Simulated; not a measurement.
# Cs2Au2Te2, PBE: a self-consistent calculation at fixed positions

Program: an electronic-structure code (development build), plane waves with its own PAW datasets. The cell is strained, with displaced atoms. It was generated, and needn't be a real material.

## Input

Lengths are in Å, energies in eV and positions fractional. Keys for the starting density, mixing and convergence are left out.

```yaml
crystal:
  lattice:
    - [6.282079, -0.004944, -0.025584]
    - [-0.00424, 5.343223, 0.016018]
    - [-0.029542, 0.021565, 7.248378]
  atoms:
    - { symbol: Cs, position: [0.236903, 0.51331, 0.706585] }
    - { symbol: Cs, position: [0.758799, 0.524029, 0.282901] }
    - { symbol: Au, position: [0.002921, 0.994515, 0.003492] }
    - { symbol: Au, position: [0.494502, 0.010282, 0.990761] }
    - { symbol: Te, position: [0.253658, 0.005971, 0.29292] }
    - { symbol: Te, position: [0.761668, 0.98365, 0.709478] }
kpoints:
  mp_grid: { grid: [3, 4, 3], shift: [0.0, 0.5, 0.0] }
magnetization:
  spin_polarized: false
scf:
  occupations: { method: fermi_dirac }
  lower_state_search: "off"
hamiltonian:
  pseudopotentials: { kind: paw }
  xc: pbe
basis:
  ecutwfc: 420
```

## Result

- Free energy: -51604.3644 eV per cell, -8600.7274 eV per atom (its zero depends on the PAW datasets)
- Energy extrapolated to zero smearing: -51604.3643 eV per cell
- Valence electrons: 88
- k-points at the start of the run: 18
- Spin: not polarised

Electrons near each atom are the smooth valence density's integral over a sphere (radii in Å: Cs 1.40, Au 1.40, Te 1.40). The spheres may overlap, only waves up to 11 Å⁻¹ are summed, and the values aren't ionic charges.

| Atom | Electrons |
|---|---|
| Cs 1 | 6.68 |
| Cs 2 | 6.68 |
| Au 3 | 17.87 |
| Au 4 | 17.83 |
| Te 5 | 14.16 |
| Te 6 | 14.17 |

Long-wave Fourier components of the smooth valence density, as the integral over the cell of the density times exp(-iG·r), in electrons:

| h k l | d, Å | Re | Im |
|---|---|---|---|
| 0 0 1 | 7.248 | 23.9 | 0.57 |
| 1 0 0 | 6.282 | 1.63 | -0.92 |
| 0 1 0 | 5.343 | 46.7 | 1.80 |
| 1 0 -1 | 4.766 | 13.5 | -0.35 |
| 1 0 1 | 4.728 | -14.1 | -0.19 |
| 0 1 1 | 4.313 | 24.6 | -0.33 |
| 0 1 -1 | 4.289 | 27.0 | -1.45 |
| 1 -1 0 | 4.073 | 1.93 | -2.41 |
| 1 1 0 | 4.067 | -2.01 | 0.78 |
| 0 0 2 | 3.624 | 0.64 | 0.79 |
| 1 -1 -1 | 3.566 | 27.8 | -1.68 |
| 1 1 -1 | 3.548 | 28.7 | 0.46 |
| 1 1 1 | 3.546 | -27.8 | 0.55 |
| 1 -1 1 | 3.536 | -28.3 | -2.48 |

This state isn't known to be the ground state.
